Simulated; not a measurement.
# C4La2Ga4, r2SCAN: a self-consistent calculation at fixed positions

Program: an electronic-structure code (development build), plane waves with its own PAW datasets. The cell is a known structure type with other elements put in, at an estimated volume. It was generated, and needn't be a real material.

## Input

Lengths are in Å, energies in eV and positions fractional. Keys for the starting density, mixing and convergence are left out.

```yaml
crystal:
  lattice:
    - [5.968875, 0.0, 0.0]
    - [0.0, 5.968875, 0.0]
    - [0.0, 0.0, 4.231399]
  atoms:
    - { symbol: C, position: [0.1601, 0.6601, 0.5] }
    - { symbol: C, position: [0.3399, 0.1601, 0.5] }
    - { symbol: C, position: [0.8399, 0.3399, 0.5] }
    - { symbol: C, position: [0.6601, 0.8399, 0.5] }
    - { symbol: La, position: [0.0, 0.0, 0.0] }
    - { symbol: La, position: [0.5, 0.5, 0.0] }
    - { symbol: Ga, position: [0.3618, 0.8618, 0.5] }
    - { symbol: Ga, position: [0.1382, 0.3618, 0.5] }
    - { symbol: Ga, position: [0.6382, 0.1382, 0.5] }
    - { symbol: Ga, position: [0.8618, 0.6382, 0.5] }
kpoints:
  mp_grid: { grid: [3, 3, 4], shift: [0.0, 0.0, 0.5] }
magnetization:
  spin_polarized: false
scf:
  occupations: { method: fermi_dirac, width: 0.1104 }
  lower_state_search: "off"
hamiltonian:
  pseudopotentials: { kind: paw }
  xc: r2scan
basis:
  ecutwfc: 500
```

## Result

- Free energy: -28689.5403 eV per cell, -2868.9540 eV per atom (its zero depends on the PAW datasets)
- Energy extrapolated to zero smearing: -28689.4823 eV per cell
- Valence electrons: 90
- k-points at the start of the run: 6
- Spin: not polarised

Electrons near each atom are the smooth valence density's integral over a sphere (radii in Å: C 1.06, La 1.40, Ga 1.40). The spheres may overlap, only waves up to 11 Å⁻¹ are summed, and the values aren't ionic charges.

| Atom | Electrons |
|---|---|
| C 1 | 4.36 |
| C 2 | 4.36 |
| C 3 | 4.36 |
| C 4 | 4.36 |
| La 5 | 8.22 |
| La 6 | 8.22 |
| Ga 7 | 13.97 |
| Ga 8 | 13.97 |
| Ga 9 | 13.97 |
| Ga 10 | 13.97 |

Long-wave Fourier components of the smooth valence density, as its integral over the cell times exp(-iG·r), in electrons:

| h k l | d, Å | Re | Im |
|---|---|---|---|
| 0 0 1 | 4.231 | -42.8 | 0.00 |
| 1 1 0 | 4.221 | -8.84 | 0.00 |
| 1 -1 0 | 4.221 | -8.84 | 0.00 |
| 1 1 1 | 2.988 | 25.9 | 0.00 |
| 1 1 -1 | 2.988 | 25.9 | 0.00 |
| 1 -1 1 | 2.988 | 25.9 | 0.00 |
| 1 -1 -1 | 2.988 | 25.9 | 0.00 |
| 0 2 0 | 2.984 | -2.60 | 0.00 |
| 2 0 0 | 2.984 | -2.60 | 0.00 |
| 1 2 0 | 2.669 | 18.8 | 0.00 |
| 1 -2 0 | 2.669 | -18.8 | 0.00 |
| 2 1 0 | 2.669 | -18.8 | 0.00 |
| 2 -1 0 | 2.669 | 18.8 | 0.00 |
| 0 2 1 | 2.439 | 13.8 | 0.00 |

This state isn't known to be the ground state.
